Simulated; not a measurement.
# Hg4Cl8, PBE: a self-consistent calculation at fixed positions

Program: an electronic-structure code (development build), plane waves with its own PAW datasets. The cell is strained, with displaced atoms. It was generated, and needn't be a real material.

## Input

Lengths are in Å, energies in eV and positions fractional. Keys for the starting density, mixing and convergence are left out.

```yaml
crystal:
  lattice:
    - [4.184374, 0.021283, 0.006637]
    - [0.062668, 12.598965, 0.096703]
    - [0.009151, 0.04528, 5.829069]
  atoms:
    - { symbol: Hg, position: [0.078704, 0.127493, 0.240262] }
    - { symbol: Hg, position: [0.936779, 0.878054, 0.742435] }
    - { symbol: Hg, position: [0.553327, 0.385942, 0.791113] }
    - { symbol: Hg, position: [0.471577, 0.623957, 0.257006] }
    - { symbol: Cl, position: [0.407792, 0.255445, 0.239806] }
    - { symbol: Cl, position: [0.595041, 0.748204, 0.745464] }
    - { symbol: Cl, position: [0.894489, 0.254843, 0.757722] }
    - { symbol: Cl, position: [0.086096, 0.762432, 0.24628] }
    - { symbol: Cl, position: [0.843349, 0.484969, 0.242928] }
    - { symbol: Cl, position: [0.218289, 0.509391, 0.725412] }
    - { symbol: Cl, position: [0.284304, 0.999283, 0.740754] }
    - { symbol: Cl, position: [0.722579, 0.000415, 0.237784] }
kpoints:
  mp_grid: { grid: [4, 2, 3], shift: [0.5, 0.5, 0.0] }
magnetization:
  spin_polarized: false
scf:
  occupations: { method: fermi_dirac }
  lower_state_search: "off"
hamiltonian:
  pseudopotentials: { kind: paw }
  xc: pbe
basis:
  ecutwfc: 420
```

## Result

- Free energy: -63895.1815 eV per cell, -5324.5985 eV per atom (its zero depends on the PAW datasets)
- Energy extrapolated to zero smearing: -63895.1815 eV per cell
- Valence electrons: 136
- k-points at the start of the run: 12
- Spin: not polarised

Electrons near each atom are the smooth valence density's integral over a sphere (radii in Å: Hg 1.40, Cl 1.28). The spheres may overlap, only waves up to 11 Å⁻¹ are summed, and the values aren't ionic charges.

| Atom | Electrons |
|---|---|
| Hg 1 | 18.85 |
| Hg 2 | 18.89 |
| Hg 3 | 18.89 |
| Hg 4 | 18.52 |
| Cl 5 | 6.39 |
| Cl 6 | 6.34 |
| Cl 7 | 6.34 |
| Cl 8 | 6.20 |
| Cl 9 | 6.21 |
| Cl 10 | 6.41 |
| Cl 11 | 6.41 |
| Cl 12 | 6.32 |

Long-wave Fourier components of the smooth valence density, as the integral over the cell of the density times exp(-iG·r), in electrons:

| h k l | d, Å | Re | Im |
|---|---|---|---|
| 0 1 0 | 12.597 | -0.89 | 0.16 |
| 0 2 0 | 6.299 | 2.68 | 1.86 |
| 0 0 1 | 5.829 | 3.98 | -0.57 |
| 0 1 1 | 5.321 | -3.98 | -5.67 |
| 0 1 -1 | 5.259 | 0.26 | -5.02 |
| 0 2 1 | 4.311 | -59.6 | 5.92 |
| 0 2 -1 | 4.245 | 58.2 | 0.19 |
| 0 3 0 | 4.199 | -2.27 | -1.04 |
| 1 0 0 | 4.184 | -0.20 | 0.87 |
| 1 1 0 | 3.983 | 32.0 | -2.85 |
| 1 -1 0 | 3.959 | 38.3 | -1.29 |
| 1 2 0 | 3.502 | -19.8 | 2.06 |
| 1 -2 0 | 3.469 | 19.2 | -2.31 |
| 0 3 1 | 3.432 | 1.52 | -4.29 |

This state isn't known to be the ground state.
